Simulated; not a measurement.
# O2BLi, PBE: a self-consistent calculation at fixed positions

Program: an electronic-structure code (development build), plane waves with its own PAW datasets. The cell is a known structure type with other elements put in, then strained and with its atoms displaced. It was generated, and needn't be a real material.

## Input

Lengths are in Å, energies in eV and positions fractional. Keys for the starting density, mixing and convergence are left out.

```yaml
crystal:
  lattice:
    - [2.618338, -0.010983, 0.006135]
    - [-1.31868, 2.302318, 0.003302]
    - [-1.302179, 0.783281, 4.379595]
  atoms:
    - { symbol: O, position: [0.215377, 0.746929, 0.693196] }
    - { symbol: O, position: [0.916878, 0.361965, 0.303219] }
    - { symbol: B, position: [0.627953, 0.578996, 0.495188] }
    - { symbol: Li, position: [0.050579, 0.996469, 0.05093] }
kpoints:
  mp_grid: { grid: [8, 8, 4], shift: [0.5, 0.5, 0.5] }
magnetization:
  spin_polarized: false
scf:
  occupations: { method: fermi_dirac }
  lower_state_search: "off"
hamiltonian:
  pseudopotentials: { kind: paw }
  xc: pbe
basis:
  ecutwfc: 420
```

## Result

- Free energy: -1496.2946 eV per cell, -374.0737 eV per atom (its zero depends on the PAW datasets)
- Energy extrapolated to zero smearing: -1496.2946 eV per cell
- Valence electrons: 18
- k-points at the start of the run: 128
- Spin: not polarised

Electrons near each atom are the smooth valence density's integral over a sphere (radii in Å: O 0.95, B 1.15, Li 1.40). The spheres may overlap, only waves up to 11 Å⁻¹ are summed, and the values aren't ionic charges.

| Atom | Electrons |
|---|---|
| O 1 | 5.87 |
| O 2 | 5.88 |
| B 3 | 3.62 |
| Li 4 | 4.48 |

Long-wave Fourier components of the smooth valence density, as the integral over the cell of the density times exp(-iG·r), in electrons:

| h k l | d, Å | Re | Im |
|---|---|---|---|
| 0 0 1 | 4.380 | -3.21 | -0.76 |
| 0 1 0 | 2.260 | -1.32 | 1.19 |
| 1 -1 -1 | 2.249 | 1.54 | 0.12 |
| 1 0 0 | 2.236 | 4.99 | -1.75 |
| 0 0 2 | 2.190 | -3.46 | -1.07 |
| 0 1 1 | 2.172 | -2.90 | 0.96 |
| 1 -1 0 | 2.157 | -4.53 | -0.25 |
| 1 0 -1 | 2.138 | -3.96 | 2.27 |
| 0 1 -1 | 1.877 | 6.83 | -1.64 |
| 1 -1 -2 | 1.874 | 6.73 | -0.20 |
| 1 0 1 | 1.872 | 4.26 | -2.34 |
| 0 1 2 | 1.734 | 4.99 | -2.01 |
| 1 -1 1 | 1.725 | 3.68 | -0.91 |
| 1 0 -2 | 1.711 | 1.39 | 0.51 |

This state isn't known to be the ground state.
